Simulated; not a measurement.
# K3I3, PBE: a self-consistent calculation at fixed positions

Program: an electronic-structure code (development build), plane waves with its own PAW datasets. The cell is a known structure type with other elements put in, at an estimated volume. It was generated, and needn't be a real material.

## Input

Lengths are in Å, energies in eV and positions fractional. Keys for the starting density, mixing and convergence are left out.

```yaml
crystal:
  lattice:
    - [2.414826, 4.182621, 0.0]
    - [-4.829672, 0.0, 0.0]
    - [0.0, 0.0, 13.271646]
  atoms:
    - { symbol: K, position: [0.00143, 0.99976, 0.43596] }
    - { symbol: K, position: [0.00024, 0.00167, 0.76929] }
    - { symbol: K, position: [0.99833, 0.99858, 0.10263] }
    - { symbol: I, position: [0.66982, 0.33569, 0.60215] }
    - { symbol: I, position: [0.66431, 0.33413, 0.93549] }
    - { symbol: I, position: [0.66587, 0.33018, 0.26882] }
kpoints:
  mp_grid: { grid: [4, 4, 2], shift: [0.0, 0.0, 0.0] }
magnetization:
  spin_polarized: false
scf:
  occupations: { method: fermi_dirac }
  lower_state_search: "off"
hamiltonian:
  pseudopotentials: { kind: paw }
  xc: pbe
basis:
  ecutwfc: 420
```

## Result

- Free energy: -27160.8098 eV per cell, -4526.8016 eV per atom (its zero depends on the PAW datasets)
- Energy extrapolated to zero smearing: -27160.8098 eV per cell
- Valence electrons: 78
- k-points at the start of the run: 8
- Spin: not polarised

Electrons near each atom are the smooth valence density's integral over a sphere (radii in Å: K 1.40, I 1.40). The spheres may overlap, only waves up to 11 Å⁻¹ are summed, and the values aren't ionic charges.

| Atom | Electrons |
|---|---|
| K 1 | 7.80 |
| K 2 | 7.80 |
| K 3 | 7.80 |
| I 4 | 15.12 |
| I 5 | 15.12 |
| I 6 | 15.12 |

Long-wave Fourier components of the smooth valence density, as its integral over the cell times exp(-iG·r), in electrons:

| h k l | d, Å | Re | Im |
|---|---|---|---|
| 0 0 3 | 4.424 | 6.83 | 18.9 |
| 0 1 0 | 4.183 | -0.14 | -33.4 |
| 1 0 0 | 4.183 | -0.14 | 33.4 |
| 1 -1 0 | 4.183 | -0.14 | -33.4 |
| 0 1 1 | 3.989 | -0.04 | -0.34 |
| 0 1 -1 | 3.989 | 0.14 | 0.33 |
| 1 0 1 | 3.989 | -0.35 | 0.04 |
| 1 0 -1 | 3.989 | -0.27 | -0.20 |
| 1 -1 1 | 3.989 | 0.31 | 0.14 |
| 1 -1 -1 | 3.989 | 0.21 | -0.29 |
| 1 -1 2 | 3.538 | 0.40 | -0.09 |
| 1 -1 -2 | 3.538 | 0.14 | -0.40 |
| 0 1 2 | 3.538 | -0.12 | 0.39 |
| 0 1 -2 | 3.538 | -0.42 | 0.08 |

This state isn't known to be the ground state.
